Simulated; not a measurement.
# F6Ru2, r2SCAN with spin-orbit coupling: a self-consistent calculation at fixed positions

Program: an electronic-structure code (development build), plane waves with its own PAW datasets. The cell is a known structure type with other elements put in, at an estimated volume. It was generated, and needn't be a real material.

## Input

Lengths are in Å, energies in eV and positions fractional. Keys for the starting density, mixing and convergence are left out.

```yaml
crystal:
  lattice:
    - [4.914885, 0.0, 0.0]
    - [-2.457443, 4.256419, 0.0]
    - [0.0, 0.0, 4.536138]
  atoms:
    - { symbol: F, position: [0.31, 0.0, 0.25] }
    - { symbol: F, position: [0.31, 0.31, 0.75] }
    - { symbol: F, position: [0.0, 0.31, 0.25] }
    - { symbol: F, position: [0.69, 0.0, 0.75] }
    - { symbol: F, position: [0.69, 0.69, 0.25] }
    - { symbol: F, position: [0.0, 0.69, 0.75] }
    - { symbol: Ru, position: [0.0, 0.0, 0.0], spin: 2, spin_axis: [0.0, 0.0, 1.0] }
    - { symbol: Ru, position: [0.0, 0.0, 0.5], spin: -2, spin_axis: [0.0, 0.0, 1.0] }
kpoints:
  mp_grid: { grid: [4, 4, 4], shift: [0.0, 0.0, 0.5] }
magnetization:
  noncollinear: true
  spin_orbit: true
scf:
  occupations: { method: gaussian, width: 0.0141 }
hamiltonian:
  pseudopotentials: { kind: paw_fr }
  xc: r2scan
basis:
  ecutwfc: 500
```

## Result

- Free energy: -16619.8591 eV per cell, -2077.4824 eV per atom (its zero depends on the PAW datasets)
- Energy extrapolated to zero smearing: -16619.8591 eV per cell
- Valence electrons: 74
- k-points at the start of the run: 8
- Spin: spinor wavefunctions, with every site's spin moment under 0.01 μB

Electrons near each atom are the smooth valence density's integral over a sphere (radii in Å: F 0.96, Ru 1.40). The spheres may overlap, only waves up to 11 Å⁻¹ are summed, and the values aren't ionic charges.

| Atom | Electrons |
|---|---|
| F 1 | 6.83 |
| F 2 | 6.83 |
| F 3 | 6.83 |
| F 4 | 6.83 |
| F 5 | 6.83 |
| F 6 | 6.83 |
| Ru 7 | 16.81 |
| Ru 8 | 16.81 |

Long-wave Fourier components of the smooth valence density, as its integral over the cell times exp(-iG·r), in electrons:

| h k l | d, Å | Re | Im |
|---|---|---|---|
| 0 1 0 | 4.256 | 27.2 | 0.00 |
| 1 0 0 | 4.256 | 27.2 | 0.00 |
| 1 -1 0 | 4.256 | 27.2 | 0.00 |
| 1 1 0 | 2.457 | 1.68 | 0.00 |
| 1 -2 0 | 2.457 | 1.68 | 0.00 |
| 2 -1 0 | 2.457 | 1.68 | 0.00 |
| 0 0 2 | 2.268 | -13.0 | 0.00 |
| 1 1 1 | 2.161 | -21.8 | 0.00 |
| 1 1 -1 | 2.161 | 21.8 | 0.00 |
| 1 -2 1 | 2.161 | -21.8 | 0.00 |
| 1 -2 -1 | 2.161 | 21.8 | 0.00 |
| 2 -1 1 | 2.161 | 21.8 | 0.00 |
| 2 -1 -1 | 2.161 | -21.8 | 0.00 |
| 0 2 0 | 2.128 | 8.91 | 0.00 |

A later search on this cell and these settings reached a state 1.1 meV per atom lower, so the state above isn't the ground state.
